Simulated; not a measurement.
# B6K2H6, a composed functional: a self-consistent calculation at fixed positions

Program: an electronic-structure code (development build), plane waves with its own PAW datasets. The cell is a known structure type with other elements put in, at an estimated volume, with no exact symmetry. It was generated, and needn't be a real material.

## Input

Lengths are in Å, energies in eV and positions fractional. Keys for the starting density, mixing and convergence are left out.

```yaml
crystal:
  lattice:
    - [0.0943081, 4.36906927, 4.3870876]
    - [4.41492124, 0.06797733, 4.41341837]
    - [4.45395258, 4.43443139, 0.02894598]
  atoms:
    - { symbol: B, position: [0.856418, 0.123508, 0.155245] }
    - { symbol: B, position: [0.168543, 0.84421, 0.129238] }
    - { symbol: B, position: [0.122274, 0.880881, 0.838201] }
    - { symbol: B, position: [0.86963, 0.117137, 0.863547] }
    - { symbol: B, position: [0.162711, 0.121558, 0.869717] }
    - { symbol: B, position: [0.870573, 0.843455, 0.148211] }
    - { symbol: K, position: [0.250672, 0.241374, 0.253864] }
    - { symbol: K, position: [0.741933, 0.748509, 0.744377] }
    - { symbol: H, position: [0.74267, 0.27115, 0.251956] }
    - { symbol: H, position: [0.261375, 0.73411, 0.254673] }
    - { symbol: H, position: [0.277688, 0.746912, 0.747584] }
    - { symbol: H, position: [0.745116, 0.24092, 0.756042] }
    - { symbol: H, position: [0.260795, 0.264904, 0.730858] }
    - { symbol: H, position: [0.727756, 0.733678, 0.266609] }
kpoints:
  mp_grid: { grid: [4, 4, 4], shift: [0.0, 0.0, 0.0] }
magnetization:
  spin_polarized: false
scf:
  occupations: { method: fermi_dirac, width: 0.0621 }
  lower_state_search: "off"
hamiltonian:
  pseudopotentials: { kind: paw }
  xc: { exchange: { pbe: 0.11, slater: 0.89 }, correlation: vwn5 }
basis:
  ecutwfc: 420
```

## Result

- Free energy: -4006.4055 eV per cell, -286.1718 eV per atom (its zero depends on the PAW datasets)
- Energy extrapolated to zero smearing: -4006.4055 eV per cell
- Valence electrons: 42
- k-points at the start of the run: 36
- Spin: not polarised

Electrons near each atom are the smooth valence density's integral over a sphere (radii in Å: B 1.15, K 1.40, H 0.66). The spheres may overlap, only waves up to 11 Å⁻¹ are summed, and the values aren't ionic charges.

| Atom | Electrons |
|---|---|
| B 1 | 3.55 |
| B 2 | 3.74 |
| B 3 | 3.92 |
| B 4 | 3.94 |
| B 5 | 3.63 |
| B 6 | 3.63 |
| K 7 | 7.82 |
| K 8 | 7.82 |
| H 9 | 0.86 |
| H 10 | 0.99 |
| H 11 | 0.92 |
| H 12 | 0.93 |
| H 13 | 0.87 |
| H 14 | 0.83 |

Long-wave Fourier components of the smooth valence density, as its integral over the cell times exp(-iG·r), in electrons:

| h k l | d, Å | Re | Im |
|---|---|---|---|
| 1 1 1 | 5.131 | 8.91 | 0.15 |
| 0 0 1 | 5.087 | 8.09 | -0.03 |
| 0 1 0 | 5.026 | 9.37 | 0.66 |
| 1 0 0 | 4.986 | 7.80 | -0.43 |
| 1 1 0 | 4.386 | -3.70 | -0.67 |
| 0 1 1 | 4.386 | -3.62 | 0.56 |
| 1 0 1 | 4.366 | -3.79 | -0.54 |
| 1 1 2 | 3.142 | 10.4 | 0.48 |
| 1 2 1 | 3.121 | 11.0 | 1.70 |
| 2 1 1 | 3.095 | 10.2 | 1.19 |
| 0 1 -1 | 3.094 | 10.9 | -0.26 |
| 1 0 -1 | 3.082 | 10.5 | -0.23 |
| 1 -1 0 | 3.048 | 10.8 | -0.38 |
| 1 2 2 | 2.675 | 0.33 | -0.01 |

This state isn't known to be the ground state.
